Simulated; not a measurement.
# I6B2, r2SCAN with spin-orbit coupling: a self-consistent calculation at fixed positions

Program: an electronic-structure code (development build), plane waves with its own PAW datasets. The cell matches entry 4331445 of the Crystallography Open Database, at 1.033 times its volume per atom.

## Input

Lengths are in Å, energies in eV and positions fractional. Keys for the starting density, mixing and convergence are left out.

```yaml
crystal:
  lattice:
    - [7.076337, 0.0, 0.0]
    - [-3.538169, 6.12829, 0.0]
    - [0.0, 0.0, 7.541354]
  atoms:
    - { symbol: I, position: [0.03, 0.37, 0.25] }
    - { symbol: I, position: [0.66, 0.03, 0.75] }
    - { symbol: I, position: [0.63, 0.66, 0.25] }
    - { symbol: I, position: [0.97, 0.63, 0.75] }
    - { symbol: I, position: [0.34, 0.97, 0.25] }
    - { symbol: I, position: [0.37, 0.34, 0.75] }
    - { symbol: B, position: [0.3333, 0.6667, 0.25] }
    - { symbol: B, position: [0.6666, 0.3333, 0.75] }
kpoints:
  mp_grid: { grid: [3, 3, 3], shift: [0.0, 0.0, 0.5] }
magnetization:
  noncollinear: true
  spin_orbit: true
scf:
  occupations: { method: fermi_dirac, width: 0.1084 }
hamiltonian:
  pseudopotentials: { kind: paw_fr }
  xc: r2scan
basis:
  ecutwfc: 500
```

## Result

- Free energy: -45409.9480 eV per cell, -5676.2435 eV per atom (its zero depends on the PAW datasets)
- Energy extrapolated to zero smearing: -45409.9480 eV per cell
- Valence electrons: 108
- k-points at the start of the run: 10
- Spin: spinor wavefunctions, with every site's spin moment under 0.01 μB

Electrons near each atom are the smooth valence density's integral over a sphere (radii in Å: I 1.40, B 1.15). The spheres may overlap, only waves up to 11 Å⁻¹ are summed, and the values aren't ionic charges.

| Atom | Electrons |
|---|---|
| I 1 | 15.14 |
| I 2 | 15.14 |
| I 3 | 15.14 |
| I 4 | 15.14 |
| I 5 | 15.14 |
| I 6 | 15.14 |
| B 7 | 2.80 |
| B 8 | 2.80 |

Long-wave Fourier components of the smooth valence density, as its integral over the cell times exp(-iG·r), in electrons:

| h k l | d, Å | Re | Im |
|---|---|---|---|
| 0 1 0 | 6.128 | -9.34 | 0.00 |
| 1 -1 0 | 6.128 | -9.34 | 0.00 |
| 1 0 0 | 6.128 | -9.34 | 0.00 |
| 0 1 1 | 4.756 | 11.7 | 0.00 |
| 0 1 -1 | 4.756 | -11.7 | 0.00 |
| 1 -1 1 | 4.756 | 11.7 | 0.00 |
| 1 -1 -1 | 4.756 | -11.7 | 0.00 |
| 1 0 1 | 4.756 | -11.7 | 0.00 |
| 1 0 -1 | 4.756 | 11.7 | 0.00 |
| 0 0 2 | 3.771 | -74.9 | 0.00 |
| 1 -2 0 | 3.538 | -29.6 | 0.00 |
| 1 1 0 | 3.538 | -29.6 | 0.00 |
| 2 -1 0 | 3.538 | -29.6 | 0.00 |
| 0 1 2 | 3.212 | 6.52 | 0.00 |

This state isn't known to be the ground state.
